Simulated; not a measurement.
# RbPb, r2SCAN: a self-consistent calculation at fixed positions

Program: an electronic-structure code (development build), plane waves with its own PAW datasets. The cell is a known structure type with other elements put in, then strained and with its atoms displaced. It was generated, and needn't be a real material.

## Input

Lengths are in Å, energies in eV and positions fractional. Keys for the starting density, mixing and convergence are left out.

```yaml
crystal:
  lattice:
    - [-0.035562, 3.595263, 3.684609]
    - [3.626904, -0.012233, 3.66128]
    - [3.624444, 3.569474, -0.009773]
  atoms:
    - { symbol: Rb, position: [0.091337, 0.982332, 0.988396] }
    - { symbol: Pb, position: [0.456444, 0.461379, 0.555589] }
kpoints:
  mp_grid: { grid: [4, 4, 4], shift: [0.5, 0.5, 0.5] }
magnetization:
  spin_polarized: false
scf:
  occupations: { method: gaussian, width: 0.0134 }
  lower_state_search: "off"
hamiltonian:
  pseudopotentials: { kind: paw }
  xc: r2scan
basis:
  ecutwfc: 500
```

## Result

- Free energy: -15197.6080 eV per cell, -7598.8040 eV per atom (its zero depends on the PAW datasets)
- Energy extrapolated to zero smearing: -15197.6080 eV per cell
- Valence electrons: 23
- k-points at the start of the run: 32
- Spin: not polarised

Electrons near each atom are the smooth valence density's integral over a sphere (radii in Å: Rb 1.40, Pb 1.40). The spheres may overlap, only waves up to 11 Å⁻¹ are summed, and the values aren't ionic charges.

| Atom | Electrons |
|---|---|
| Rb 1 | 7.50 |
| Pb 2 | 11.95 |

Long-wave Fourier components of the smooth valence density, as the integral over the cell of the density times exp(-iG·r), in electrons:

| h k l | d, Å | Re | Im |
|---|---|---|---|
| 1 0 0 | 4.231 | -4.62 | -5.81 |
| 0 1 0 | 4.196 | -3.81 | -1.73 |
| 0 0 1 | 4.191 | -3.49 | 3.78 |
| 1 1 1 | 4.176 | -4.40 | -3.81 |
| 1 1 0 | 3.678 | 12.4 | 2.20 |
| 0 1 1 | 3.643 | 13.8 | -0.01 |
| 1 0 1 | 3.588 | 13.1 | -3.05 |
| 1 0 -1 | 2.600 | 7.84 | 1.64 |
| 1 2 1 | 2.577 | 8.98 | 1.57 |
| 2 1 1 | 2.573 | 7.57 | -0.07 |
| 1 -1 0 | 2.570 | 8.78 | -1.91 |
| 0 1 -1 | 2.564 | 8.47 | 3.59 |
| 1 1 2 | 2.543 | 9.17 | -2.13 |
| 2 1 0 | 2.221 | -2.33 | -5.78 |

This state isn't known to be the ground state.
